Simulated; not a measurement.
# BaAl2Ca2Ge2, r2SCAN: a self-consistent calculation at fixed positions

Program: an electronic-structure code (development build), plane waves with its own PAW datasets. The cell is a known structure type with other elements put in, then strained and with its atoms displaced. It was generated, and needn't be a real material.

## Input

Lengths are in Å, energies in eV and positions fractional. Keys for the starting density, mixing and convergence are left out.

```yaml
crystal:
  lattice:
    - [4.841747, -0.058666, 0.00111]
    - [-2.47168, 4.155664, -0.017273]
    - [0.03597, -2.787394, 9.186859]
  atoms:
    - { symbol: Ba, position: [0.054272, 0.000161, 0.998697] }
    - { symbol: Al, position: [0.877946, 0.816381, 0.593892] }
    - { symbol: Al, position: [0.148961, 0.307825, 0.436995] }
    - { symbol: Ca, position: [0.463668, 0.89619, 0.307236] }
    - { symbol: Ca, position: [0.550982, 0.151606, 0.720233] }
    - { symbol: Ge, position: [0.777764, 0.478743, 0.259608] }
    - { symbol: Ge, position: [0.300609, 0.484444, 0.702283] }
kpoints:
  mp_grid: { grid: [5, 5, 2], shift: [0.0, 0.5, 0.5] }
magnetization:
  spin_polarized: false
scf:
  occupations: { method: fermi_dirac }
  lower_state_search: "off"
hamiltonian:
  pseudopotentials: { kind: paw }
  xc: r2scan
basis:
  ecutwfc: 500
```

## Result

- Free energy: -19294.2322 eV per cell, -2756.3189 eV per atom (its zero depends on the PAW datasets)
- Energy extrapolated to zero smearing: -19294.1621 eV per cell
- Valence electrons: 64
- k-points at the start of the run: 25
- Spin: not polarised

Electrons near each atom are the smooth valence density's integral over a sphere (radii in Å: Ba 1.40, Al 1.40, Ca 1.40, Ge 1.40). The spheres may overlap, only waves up to 11 Å⁻¹ are summed, and the values aren't ionic charges.

| Atom | Electrons |
|---|---|
| Ba 1 | 7.35 |
| Al 2 | 1.98 |
| Al 3 | 1.95 |
| Ca 4 | 8.63 |
| Ca 5 | 8.73 |
| Ge 6 | 12.92 |
| Ge 7 | 13.17 |

Long-wave Fourier components of the smooth valence density, as its integral over the cell times exp(-iG·r), in electrons:

| h k l | d, Å | Re | Im |
|---|---|---|---|
| 0 0 1 | 9.175 | -5.53 | 0.34 |
| 0 0 2 | 4.588 | -26.5 | -3.38 |
| 1 -1 0 | 4.169 | -3.97 | -2.84 |
| 0 1 -1 | 4.085 | -1.47 | 0.40 |
| 1 0 0 | 4.083 | -8.40 | -0.88 |
| 1 -1 1 | 4.040 | -7.71 | 3.68 |
| 1 0 -1 | 3.961 | -8.89 | 6.27 |
| 0 1 0 | 3.943 | -7.57 | -3.97 |
| 1 -1 -1 | 3.591 | 17.9 | -12.6 |
| 0 1 -2 | 3.551 | 19.9 | -2.24 |
| 1 0 1 | 3.536 | 23.6 | -3.85 |
| 1 -1 2 | 3.357 | 15.6 | -2.31 |
| 1 0 -2 | 3.310 | 19.1 | -4.34 |
| 0 1 1 | 3.289 | 12.3 | -0.31 |

This state isn't known to be the ground state.
